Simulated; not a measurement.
# YGa4Ti2, r2SCAN with spin-orbit coupling: a self-consistent calculation at fixed positions

Program: an electronic-structure code (development build), plane waves with its own PAW datasets. The cell is strained, with displaced atoms. It was generated, and needn't be a real material.

## Input

Lengths are in Å, energies in eV and positions fractional. Keys for the starting density, mixing and convergence are left out.

```yaml
crystal:
  lattice:
    - [-3.395445, 3.392066, 2.775022]
    - [3.394305, -3.38984, 2.770902]
    - [3.394914, 3.389309, -2.772298]
  atoms:
    - { symbol: "Y", position: [0.009262, 0.020677, 0.96886] }
    - { symbol: Ga, position: [0.300478, 0.307855, 0.628651] }
    - { symbol: Ga, position: [0.302453, 0.68833, 0.980305] }
    - { symbol: Ga, position: [0.734843, 0.715545, 0.382327] }
    - { symbol: Ga, position: [0.719711, 0.31549, 0.046014] }
    - { symbol: Ti, position: [0.742274, 0.282748, 0.513037], spin: 1, spin_axis: [0.61273, 0.61172, -0.50036] }
    - { symbol: Ti, position: [0.218491, 0.741966, 0.47874], spin: 1, spin_axis: [0.61273, 0.61172, -0.50036] }
kpoints:
  mp_grid: { grid: [4, 4, 4], shift: [0.0, 0.5, 0.5] }
magnetization:
  noncollinear: true
  spin_orbit: true
scf:
  occupations: { method: gaussian, width: 0.0526 }
hamiltonian:
  pseudopotentials: { kind: paw_fr }
  xc: r2scan
basis:
  ecutwfc: 500
```

## Result

- Free energy: -24016.7308 eV per cell, -3430.9615 eV per atom (its zero depends on the PAW datasets)
- Energy extrapolated to zero smearing: -24016.7282 eV per cell
- Valence electrons: 87
- k-points at the start of the run: 64
- Spin: spinor wavefunctions
- Total spin moment of the cell: about (1.2, 1.2, -1.0) μB

Electrons near each atom are the smooth valence density's integral over a sphere (radii in Å: Y 1.40, Ga 1.40, Ti 1.40). The spheres may overlap, only waves up to 11 Å⁻¹ are summed, and the values aren't ionic charges. The spin moments are the program's own, under a smooth weight round each atom that overlaps its neighbours', so an atom can show some of a neighbour's spin and they needn't add up to the total.

| Atom | Electrons | Spin moment (x, y, z), μB |
|---|---|---|
| Y 1 | 8.85 | 0.01, 0.01, -0.01 |
| Ga 2 | 12.19 | 0.00, 0.00, 0.00 |
| Ga 3 | 12.19 | 0.00, 0.00, 0.00 |
| Ga 4 | 12.29 | 0.00, 0.00, 0.00 |
| Ga 5 | 12.30 | 0.00, 0.00, 0.00 |
| Ti 6 | 10.85 | 0.45, 0.45, -0.36 |
| Ti 7 | 10.90 | 0.40, 0.40, -0.33 |

Long-wave Fourier components of the smooth valence density, as its integral over the cell times exp(-iG·r), in electrons:

| h k l | d, Å | Re | Im |
|---|---|---|---|
| 1 -1 0 | 4.798 | -6.47 | -3.14 |
| 0 0 1 | 4.798 | -5.72 | -0.20 |
| 1 0 -1 | 4.296 | -13.4 | -1.04 |
| 1 0 0 | 4.295 | -1.08 | 0.60 |
| 0 1 0 | 4.294 | -9.51 | -0.21 |
| 0 1 -1 | 4.291 | -6.68 | -2.31 |
| 1 -1 -1 | 3.395 | -3.93 | 1.75 |
| 1 -1 1 | 3.391 | -11.0 | 8.76 |
| 1 1 -1 | 2.773 | 25.0 | -4.58 |
| 2 -1 -1 | 2.664 | 8.42 | -0.65 |
| 1 0 -2 | 2.663 | 8.13 | -3.79 |
| 0 1 1 | 2.663 | 12.6 | -0.54 |
| 2 -1 0 | 2.663 | 15.4 | -1.49 |
| 1 -2 0 | 2.662 | 15.2 | 0.64 |

This state isn't known to be the ground state.
